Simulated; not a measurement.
# Ti2O4, PBE with spin-orbit coupling: a self-consistent calculation at fixed positions

Program: an electronic-structure code (development build), plane waves with its own PAW datasets. The cell is strained, with displaced atoms. It was generated, and needn't be a real material.

## Input

Lengths are in Å, energies in eV and positions fractional. Keys for the starting density, mixing and convergence are left out.

```yaml
crystal:
  lattice:
    - [-2.00835964, 1.81381178, 4.77948473]
    - [1.67343582, -1.8044015, 4.64262007]
    - [2.06371854, 1.8597604, -4.77574436]
  atoms:
    - { symbol: Ti, position: [0.96866968, 0.00135258, 0.95282632], spin: 1, spin_axis: [0.37353, 0.33661, -0.86439] }
    - { symbol: Ti, position: [0.76054612, 0.25463393, 0.50386559], spin: 1, spin_axis: [0.37353, 0.33661, -0.86439] }
    - { symbol: O, position: [0.19504278, 0.1936922, 0.02232785] }
    - { symbol: O, position: [0.95315981, 0.44039664, 0.5162265] }
    - { symbol: O, position: [0.57303863, 0.06353716, 0.50127226] }
    - { symbol: O, position: [0.83651112, 0.81684008, 0.99867168] }
kpoints:
  mp_grid: { grid: [5, 5, 7], shift: [0.0, 0.5, 0.0] }
magnetization:
  noncollinear: true
  spin_orbit: true
scf:
  occupations: { method: fermi_dirac }
hamiltonian:
  pseudopotentials: { kind: paw_fr }
  xc: pbe
basis:
  ecutwfc: 420
```

## Result

- Free energy: -7273.4207 eV per cell, -1212.2368 eV per atom (its zero depends on the PAW datasets)
- Energy extrapolated to zero smearing: -7273.4207 eV per cell
- Valence electrons: 48
- k-points at the start of the run: 175
- Spin: spinor wavefunctions, with every site's spin moment under 0.01 μB

Electrons near each atom are the smooth valence density's integral over a sphere (radii in Å: Ti 1.40, O 0.95). The spheres may overlap, only waves up to 11 Å⁻¹ are summed, and the values aren't ionic charges.

| Atom | Electrons |
|---|---|
| Ti 1 | 13.65 |
| Ti 2 | 12.87 |
| O 3 | 5.97 |
| O 4 | 5.90 |
| O 5 | 5.94 |
| O 6 | 5.90 |

Long-wave Fourier components of the smooth valence density, as its integral over the cell times exp(-iG·r), in electrons:

| h k l | d, Å | Re | Im |
|---|---|---|---|
| 1 1 -1 | 4.702 | 0.80 | -0.17 |
| 1 0 -1 | 3.554 | 12.5 | -13.1 |
| 1 0 0 | 3.425 | 12.7 | 12.6 |
| 0 1 -1 | 3.417 | 11.7 | 9.72 |
| 0 1 0 | 3.385 | 11.2 | -11.6 |
| 0 0 1 | 2.657 | -0.29 | 2.05 |
| 1 -1 0 | 2.578 | -0.13 | 1.57 |
| 2 1 -2 | 2.488 | -1.59 | -1.88 |
| 2 1 -1 | 2.389 | -1.38 | 2.92 |
| 1 2 -2 | 2.380 | -2.54 | -0.78 |
| 1 1 -2 | 2.362 | 2.13 | -2.67 |
| 2 2 -2 | 2.351 | 9.19 | -1.80 |
| 1 2 -1 | 2.320 | -1.16 | -1.16 |
| 2 0 -1 | 2.312 | 2.23 | 1.06 |

This state isn't known to be the ground state.
